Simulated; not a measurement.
# Sc2Mg4, r2SCAN: a self-consistent calculation at fixed positions

Program: an electronic-structure code (development build), plane waves with its own PAW datasets. The cell is a known structure type with other elements put in, at an estimated volume. It was generated, and needn't be a real material.

## Input

Lengths are in Å, energies in eV and positions fractional. Keys for the starting density, mixing and convergence are left out.

```yaml
crystal:
  lattice:
    - [0.0, 3.749297, 3.749297]
    - [3.749297, 0.0, 3.749297]
    - [3.749297, 3.749297, 0.0]
  atoms:
    - { symbol: Sc, position: [0.0, 0.0, 0.0] }
    - { symbol: Sc, position: [0.25, 0.25, 0.25] }
    - { symbol: Mg, position: [0.625, 0.625, 0.625] }
    - { symbol: Mg, position: [0.125, 0.625, 0.625] }
    - { symbol: Mg, position: [0.625, 0.625, 0.125] }
    - { symbol: Mg, position: [0.625, 0.125, 0.625] }
kpoints:
  mp_grid: { grid: [4, 4, 4], shift: [0.0, 0.0, 0.0] }
magnetization:
  spin_polarized: false
scf:
  occupations: { method: fermi_dirac }
  lower_state_search: "off"
hamiltonian:
  pseudopotentials: { kind: paw }
  xc: r2scan
basis:
  ecutwfc: 500
```

## Result

- Free energy: -11984.7883 eV per cell, -1997.4647 eV per atom (its zero depends on the PAW datasets)
- Energy extrapolated to zero smearing: -11984.6907 eV per cell
- Valence electrons: 62
- k-points at the start of the run: 8
- Spin: not polarised

Electrons near each atom are the smooth valence density's integral over a sphere (radii in Å: Sc 1.40, Mg 1.40). The spheres may overlap, only waves up to 11 Å⁻¹ are summed, and the values aren't ionic charges.

| Atom | Electrons |
|---|---|
| Sc 1 | 9.57 |
| Sc 2 | 9.57 |
| Mg 3 | 9.39 |
| Mg 4 | 9.39 |
| Mg 5 | 9.39 |
| Mg 6 | 9.39 |

Long-wave Fourier components of the smooth valence density, as its integral over the cell times exp(-iG·r), in electrons:

| h k l | d, Å | Re | Im |
|---|---|---|---|
| 0 0 1 | 4.329 | -3.55 | 3.55 |
| 0 1 0 | 4.329 | -3.55 | 3.55 |
| 1 0 0 | 4.329 | -3.55 | 3.55 |
| 1 1 1 | 4.329 | -3.55 | -3.55 |
| 0 1 -1 | 2.651 | 11.1 | 0.00 |
| 1 0 -1 | 2.651 | 11.1 | 0.00 |
| 1 1 2 | 2.651 | 11.1 | 0.00 |
| 1 2 1 | 2.651 | 11.1 | 0.00 |
| 1 -1 0 | 2.651 | 11.1 | 0.00 |
| 2 1 1 | 2.651 | 11.1 | 0.00 |
| 0 1 2 | 2.261 | 13.5 | 13.5 |
| 0 2 1 | 2.261 | 13.5 | 13.5 |
| 1 0 2 | 2.261 | 13.5 | 13.5 |
| 1 1 -1 | 2.261 | 13.5 | -13.5 |

This state isn't known to be the ground state.
